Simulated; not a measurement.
# PdOs3Pr2, LDA: a self-consistent calculation at fixed positions

Program: an electronic-structure code (development build), plane waves with its own PAW datasets. The cell is a crystal's, with a point defect. It was generated, and needn't be a real material.

## Input

Lengths are in Å, energies in eV and positions fractional. Keys for the starting density, mixing and convergence are left out.

```yaml
crystal:
  lattice:
    - [-0.015301, 3.893041, 3.891574]
    - [3.769026, 0.070017, 3.806256]
    - [3.857843, 3.896539, -0.0188]
  atoms:
    - { symbol: Pd, position: [0.65335, 0.5745, 0.675166] }
    - { symbol: Os, position: [0.105627, 0.629582, 0.603598] }
    - { symbol: Os, position: [0.604518, 0.614508, 0.101587] }
    - { symbol: Os, position: [0.646764, 0.152033, 0.626671] }
    - { symbol: Pr, position: [0.030092, 0.007273, 0.948952] }
    - { symbol: Pr, position: [0.238992, 0.299854, 0.212107] }
kpoints:
  mp_grid: { grid: [4, 4, 4], shift: [0.5, 0.5, 0.5] }
magnetization:
  spin_polarized: false
scf:
  occupations: { method: fermi_dirac }
  lower_state_search: "off"
hamiltonian:
  pseudopotentials: { kind: paw }
  xc: lda
basis:
  ecutwfc: 420
```

## Result

- Free energy: -53703.2558 eV per cell, -8950.5426 eV per atom (its zero depends on the PAW datasets)
- Energy extrapolated to zero smearing: -53702.9082 eV per cell
- Valence electrons: 92
- k-points at the start of the run: 32
- Spin: not polarised

Electrons near each atom are the smooth valence density's integral over a sphere (radii in Å: Pd 1.40, Os 1.40, Pr 1.40). The spheres may overlap, only waves up to 11 Å⁻¹ are summed, and the values aren't ionic charges.

| Atom | Electrons |
|---|---|
| Pd 1 | 17.88 |
| Os 2 | 14.92 |
| Os 3 | 15.00 |
| Os 4 | 14.93 |
| Pr 5 | 10.62 |
| Pr 6 | 10.61 |

Long-wave Fourier components of the smooth valence density, as its integral over the cell times exp(-iG·r), in electrons:

| h k l | d, Å | Re | Im |
|---|---|---|---|
| 0 0 1 | 4.484 | -4.85 | 16.3 |
| 1 0 0 | 4.478 | -6.72 | 11.5 |
| 1 1 1 | 4.454 | -2.08 | -9.31 |
| 0 1 0 | 4.347 | -17.5 | 4.97 |
| 1 0 1 | 3.859 | -13.8 | -2.79 |
| 1 1 0 | 3.857 | 6.48 | -2.58 |
| 0 1 1 | 3.820 | 0.61 | -0.18 |
| 2 1 1 | 2.752 | 6.49 | 0.82 |
| 1 0 -1 | 2.752 | 11.3 | -2.57 |
| 1 1 2 | 2.741 | 7.77 | 4.48 |
| 0 1 -1 | 2.704 | 8.79 | 2.67 |
| 1 -1 0 | 2.688 | 10.2 | -4.85 |
| 1 2 1 | 2.678 | 6.60 | 5.72 |
| 2 1 0 | 2.349 | 11.0 | 17.7 |

This state isn't known to be the ground state.
